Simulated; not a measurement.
# Rb2FeSbO6, PBE: a self-consistent calculation at fixed positions

Program: an electronic-structure code (development build), plane waves with its own PAW datasets. The cell is a known structure type with other elements put in, then strained and with its atoms displaced. It was generated, and needn't be a real material.

## Input

Lengths are in Å, energies in eV and positions fractional. Keys for the starting density, mixing and convergence are left out.

```yaml
crystal:
  lattice:
    - [-0.001239, 4.273813, 4.244027]
    - [4.257341, -0.056873, 4.299661]
    - [4.216154, 4.28826, -0.015687]
  atoms:
    - { symbol: Rb, position: [0.272199, 0.217703, 0.257054] }
    - { symbol: Rb, position: [0.760805, 0.754546, 0.719058] }
    - { symbol: Fe, position: [0.520487, 0.490585, 0.49806], spin: 4.0 }
    - { symbol: Sb, position: [0.013207, 0.014598, 0.993014] }
    - { symbol: O, position: [0.716064, 0.258452, 0.260362] }
    - { symbol: O, position: [0.279128, 0.742709, 0.250301] }
    - { symbol: O, position: [0.245349, 0.727622, 0.789002] }
    - { symbol: O, position: [0.73052, 0.255204, 0.75335] }
    - { symbol: O, position: [0.253901, 0.276148, 0.722013] }
    - { symbol: O, position: [0.769288, 0.735702, 0.258436] }
kpoints:
  mp_grid: { grid: [4, 4, 4], shift: [0.5, 0.5, 0.0] }
magnetization:
  spin_polarized: true
scf:
  occupations: { method: methfessel_paxton, width: 0.049 }
hamiltonian:
  pseudopotentials: { kind: paw }
  xc: pbe
basis:
  ecutwfc: 420
```

## Result

- Free energy: -20898.9052 eV per cell, -2089.8905 eV per atom (its zero depends on the PAW datasets)
- Energy extrapolated to zero smearing: -20898.9054 eV per cell
- Valence electrons: 85
- k-points at the start of the run: 32
- Spin: collinear
- Total spin moment of the cell: about 5.1 μB

Electrons near each atom are the smooth valence density's integral over a sphere (radii in Å: Rb 1.40, Fe 1.40, Sb 1.40, O 0.95). The spheres may overlap, only waves up to 11 Å⁻¹ are summed, and the values aren't ionic charges. The spin moments are the program's own, from other spheres that don't overlap.

| Atom | Electrons | Spin moment, μB |
|---|---|---|
| Rb 1 | 7.51 | 0.00 |
| Rb 2 | 7.51 | 0.00 |
| Fe 3 | 15.38 | 3.01 |
| Sb 4 | 12.94 | 0.02 |
| O 5 | 5.51 | 0.21 |
| O 6 | 5.46 | 0.35 |
| O 7 | 5.48 | 0.26 |
| O 8 | 5.50 | 0.23 |
| O 9 | 5.51 | 0.21 |
| O 10 | 5.46 | 0.32 |

Long-wave Fourier components of the smooth valence density, as its integral over the cell times exp(-iG·r), in electrons:

| h k l | d, Å | Re | Im |
|---|---|---|---|
| 0 1 0 | 4.995 | -3.36 | -1.74 |
| 0 0 1 | 4.931 | -3.67 | 0.02 |
| 1 0 0 | 4.910 | -4.48 | 0.71 |
| 1 1 1 | 4.909 | -1.34 | -0.67 |
| 1 0 1 | 4.309 | 22.3 | -1.64 |
| 1 1 0 | 4.279 | 22.1 | 0.04 |
| 0 1 1 | 4.237 | 22.5 | -0.10 |
| 0 1 -1 | 3.062 | 19.2 | 1.89 |
| 1 -1 0 | 3.036 | 19.2 | -4.31 |
| 1 2 1 | 3.025 | 19.1 | -0.66 |
| 2 1 1 | 3.011 | 19.1 | -1.53 |
| 1 1 2 | 3.006 | 19.2 | 1.64 |
| 1 0 -1 | 2.997 | 19.2 | -5.58 |
| 1 -1 1 | 2.614 | -7.13 | 2.48 |

This state isn't known to be the ground state.
